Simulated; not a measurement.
# Ir2Ba2O6, a composed functional: a self-consistent calculation at fixed positions

Program: an electronic-structure code (development build), plane waves with its own PAW datasets. The cell is strained, with displaced atoms. It was generated, and needn't be a real material.

## Input

Lengths are in Å, energies in eV and positions fractional. Keys for the starting density, mixing and convergence are left out.

```yaml
crystal:
  lattice:
    - [8.290073, 0.006281, 0.037951]
    - [0.00314, 4.082141, 0.032373]
    - [0.018976, 0.032373, 4.125326]
  atoms:
    - { symbol: Ir, position: [0.976447, 0.950809, 0.870097] }
    - { symbol: Ir, position: [0.513961, 0.030392, 0.018637] }
    - { symbol: Ba, position: [0.252894, 0.477052, 0.513058] }
    - { symbol: Ba, position: [0.727319, 0.583042, 0.488522] }
    - { symbol: O, position: [0.240187, 0.053309, 0.927302] }
    - { symbol: O, position: [0.739281, 0.075578, 0.10683] }
    - { symbol: O, position: [0.025121, 0.515445, 0.059771] }
    - { symbol: O, position: [0.512791, 0.518278, 0.015207] }
    - { symbol: O, position: [0.034031, 0.016719, 0.465045] }
    - { symbol: O, position: [0.497793, 0.981164, 0.544318] }
kpoints:
  mp_grid: { grid: [2, 5, 5], shift: [0.5, 0.5, 0.0] }
magnetization:
  spin_polarized: false
scf:
  occupations: { method: fermi_dirac, width: 0.0206 }
  lower_state_search: "off"
hamiltonian:
  pseudopotentials: { kind: paw }
  xc:
    exchange: { pbe: { weight: 1.0, kappa: 0.766, mu: 0.1104 } }
    correlation: lyp
total_charge: 2
basis:
  ecutwfc: 420
```

## Result

- Free energy: -38537.6481 eV per cell, -3853.7648 eV per atom (its zero depends on the PAW datasets)
- Energy extrapolated to zero smearing: -38537.6399 eV per cell
- Valence electrons: 88
- k-points at the start of the run: 25
- Spin: not polarised

Electrons near each atom are the smooth valence density's integral over a sphere (radii in Å: Ir 1.40, Ba 1.40, O 0.95). The spheres may overlap, only waves up to 11 Å⁻¹ are summed, and the values aren't ionic charges.

| Atom | Electrons |
|---|---|
| Ir 1 | 16.04 |
| Ir 2 | 15.97 |
| Ba 3 | 7.35 |
| Ba 4 | 7.39 |
| O 5 | 5.44 |
| O 6 | 5.58 |
| O 7 | 5.43 |
| O 8 | 5.58 |
| O 9 | 5.63 |
| O 10 | 5.58 |

Long-wave Fourier components of the smooth valence density, as its integral over the cell times exp(-iG·r), in electrons:

| h k l | d, Å | Re | Im |
|---|---|---|---|
| 1 0 0 | 8.290 | -1.71 | 1.73 |
| 2 0 0 | 4.145 | 22.5 | -5.60 |
| 0 0 1 | 4.125 | 18.3 | 4.60 |
| 0 1 0 | 4.082 | 22.9 | 0.48 |
| 1 0 1 | 3.707 | 1.32 | 8.68 |
| 1 0 -1 | 3.679 | -7.38 | -3.89 |
| 1 1 0 | 3.664 | -2.65 | 6.33 |
| 1 -1 0 | 3.660 | 2.97 | -1.95 |
| 2 0 1 | 2.937 | 11.3 | 4.48 |
| 0 1 1 | 2.925 | 8.59 | 4.08 |
| 2 0 -1 | 2.910 | 17.9 | -4.95 |
| 2 1 0 | 2.910 | 14.4 | 5.26 |
| 2 -1 0 | 2.906 | 16.7 | -3.29 |
| 0 1 -1 | 2.879 | 14.0 | -10.0 |

This state isn't known to be the ground state.
